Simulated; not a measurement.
# S3Pb2Rb2, PBE: a self-consistent calculation at fixed positions

Program: an electronic-structure code (development build), plane waves with its own PAW datasets. The cell is a known structure type with other elements put in, then strained and with its atoms displaced. It was generated, and needn't be a real material.

## Input

Lengths are in Å, energies in eV and positions fractional. Keys for the starting density, mixing and convergence are left out.

```yaml
crystal:
  lattice:
    - [3.324993, 5.745233, 0.024325]
    - [-3.335389, 5.751235, 0.006206]
    - [0.018451, -3.817573, 5.506905]
  atoms:
    - { symbol: S, position: [0.999979, 0.997674, 0.491747], spin: 0.1429 }
    - { symbol: S, position: [0.504319, 0.977911, 0.478724], spin: 0.1429 }
    - { symbol: S, position: [0.9863, 0.496445, 0.491163], spin: 0.1429 }
    - { symbol: Pb, position: [0.247834, 0.257338, 0.730861], spin: 0.1429 }
    - { symbol: Pb, position: [0.757389, 0.764984, 0.306901], spin: 0.1429 }
    - { symbol: Rb, position: [0.977433, 0.009264, 0.999822], spin: 0.1429 }
    - { symbol: Rb, position: [0.474544, 0.509513, 0.507154], spin: 0.1429 }
kpoints:
  mp_grid: { grid: [4, 4, 3], shift: [0.0, 0.5, 0.0] }
magnetization:
  spin_polarized: true
scf:
  occupations: { method: fermi_dirac, width: 0.0349 }
hamiltonian:
  pseudopotentials: { kind: paw }
  xc: pbe
basis:
  ecutwfc: 420
total_charge: 1.0
```

## Result

- Free energy: -33057.8492 eV per cell, -4722.5499 eV per atom (its zero depends on the PAW datasets)
- Energy extrapolated to zero smearing: -33057.8430 eV per cell
- Valence electrons: 63
- k-points at the start of the run: 24
- Spin: collinear, with every site's spin moment under 0.01 μB

Electrons near each atom are the smooth valence density's integral over a sphere (radii in Å: S 1.32, Pb 1.40, Rb 1.40). The spheres may overlap, only waves up to 11 Å⁻¹ are summed, and the values aren't ionic charges.

| Atom | Electrons |
|---|---|
| S 1 | 5.58 |
| S 2 | 5.91 |
| S 3 | 5.78 |
| Pb 4 | 12.27 |
| Pb 5 | 12.83 |
| Rb 6 | 7.45 |
| Rb 7 | 7.46 |

Long-wave Fourier components of the smooth valence density, as its integral over the cell times exp(-iG·r), in electrons:

| h k l | d, Å | Re | Im |
|---|---|---|---|
| 0 0 1 | 5.517 | -19.8 | -0.25 |
| 1 0 0 | 5.451 | 5.53 | 0.42 |
| 0 1 0 | 5.443 | 5.34 | 0.61 |
| 1 1 -1 | 5.421 | 8.89 | 0.04 |
| 0 1 -1 | 4.736 | -12.2 | -1.47 |
| 1 1 0 | 4.733 | -12.5 | 2.06 |
| 1 0 -1 | 4.710 | -12.4 | -0.53 |
| 1 0 1 | 3.372 | 22.2 | -1.22 |
| 0 1 1 | 3.359 | 22.1 | -4.63 |
| 1 1 -2 | 3.350 | 21.2 | 3.81 |
| 1 -1 0 | 3.330 | 22.5 | 3.10 |
| 1 2 -1 | 3.324 | 22.4 | 0.08 |
| 2 1 -1 | 3.319 | 22.1 | 3.37 |
| 1 1 1 | 2.875 | 6.02 | 0.14 |

This state isn't known to be the ground state.
